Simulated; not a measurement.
# Rh2Bi2, a composed functional: a self-consistent calculation at fixed positions

Program: an electronic-structure code (development build), plane waves with its own PAW datasets. The cell matches entry 9008914 of the Crystallography Open Database, at 1.002 times its volume per atom.

## Input

Lengths are in Å, energies in eV and positions fractional. Keys for the starting density, mixing and convergence are left out.

```yaml
crystal:
  lattice:
    - [4.09729752, 0.0, 0.0]
    - [-2.04864876, 3.54836574, 0.0]
    - [0.0, 0.0, 5.66756127]
  atoms:
    - { symbol: Rh, position: [0.0, 0.0, 0.0], spin: 1.0 }
    - { symbol: Rh, position: [0.0, 0.0, 0.5], spin: 1.0 }
    - { symbol: Bi, position: [0.33333, 0.66667, 0.25], spin: 0.0 }
    - { symbol: Bi, position: [0.66666, 0.33333, 0.75], spin: 0.0 }
kpoints:
  mp_grid: { grid: [3, 3, 2], shift: [0, 0, 0] }
magnetization:
  spin_polarized: true
scf:
  occupations: { method: fermi_dirac }
hamiltonian:
  pseudopotentials: { kind: paw }
  xc:
    exchange: pbe
    correlation: pbe
    exx: { coeff: 0.292, omega: 0.327 }
basis:
  ecutwfc: 420
```

## Result

The hybrid ran on the mesh above. Its free energy and density were then corrected to a 5×5×3 mesh, by adding the change that a PBE run showed between the two meshes.

- Free energy: -37613.5896 eV per cell, -9403.3974 eV per atom (its zero depends on the PAW datasets)
- Valence electrons: 64
- k-points at the start of the run: 6
- Spin: collinear, with every site's spin moment under 0.01 μB

Electrons near each atom are the smooth valence density's integral over a sphere (radii in Å: Rh 1.40, Bi 1.40). The spheres may overlap, only waves up to 11 Å⁻¹ are summed, and the values aren't ionic charges.

| Atom | Electrons |
|---|---|
| Rh 1 | 16.45 |
| Rh 2 | 16.45 |
| Bi 3 | 12.94 |
| Bi 4 | 12.94 |

Long-wave Fourier components of the smooth valence density, as its integral over the cell times exp(-iG·r), in electrons:

| h k l | d, Å | Re | Im |
|---|---|---|---|
| 0 1 0 | 3.548 | 15.1 | 0.00 |
| 1 0 0 | 3.548 | 15.1 | 0.00 |
| 1 -1 0 | 3.548 | 15.1 | 0.00 |
| 0 1 1 | 3.007 | 13.6 | 0.00 |
| 0 1 -1 | 3.007 | -13.6 | 0.00 |
| 1 0 1 | 3.007 | -13.6 | 0.00 |
| 1 0 -1 | 3.007 | 13.6 | 0.00 |
| 1 -1 1 | 3.007 | 13.6 | 0.00 |
| 1 -1 -1 | 3.007 | -13.6 | 0.00 |
| 0 0 2 | 2.834 | 5.75 | 0.00 |
| 0 1 2 | 2.214 | 20.8 | 0.00 |
| 0 1 -2 | 2.214 | 20.8 | 0.00 |
| 1 0 2 | 2.214 | 20.8 | 0.00 |
| 1 0 -2 | 2.214 | 20.8 | 0.00 |

This state isn't known to be the ground state.
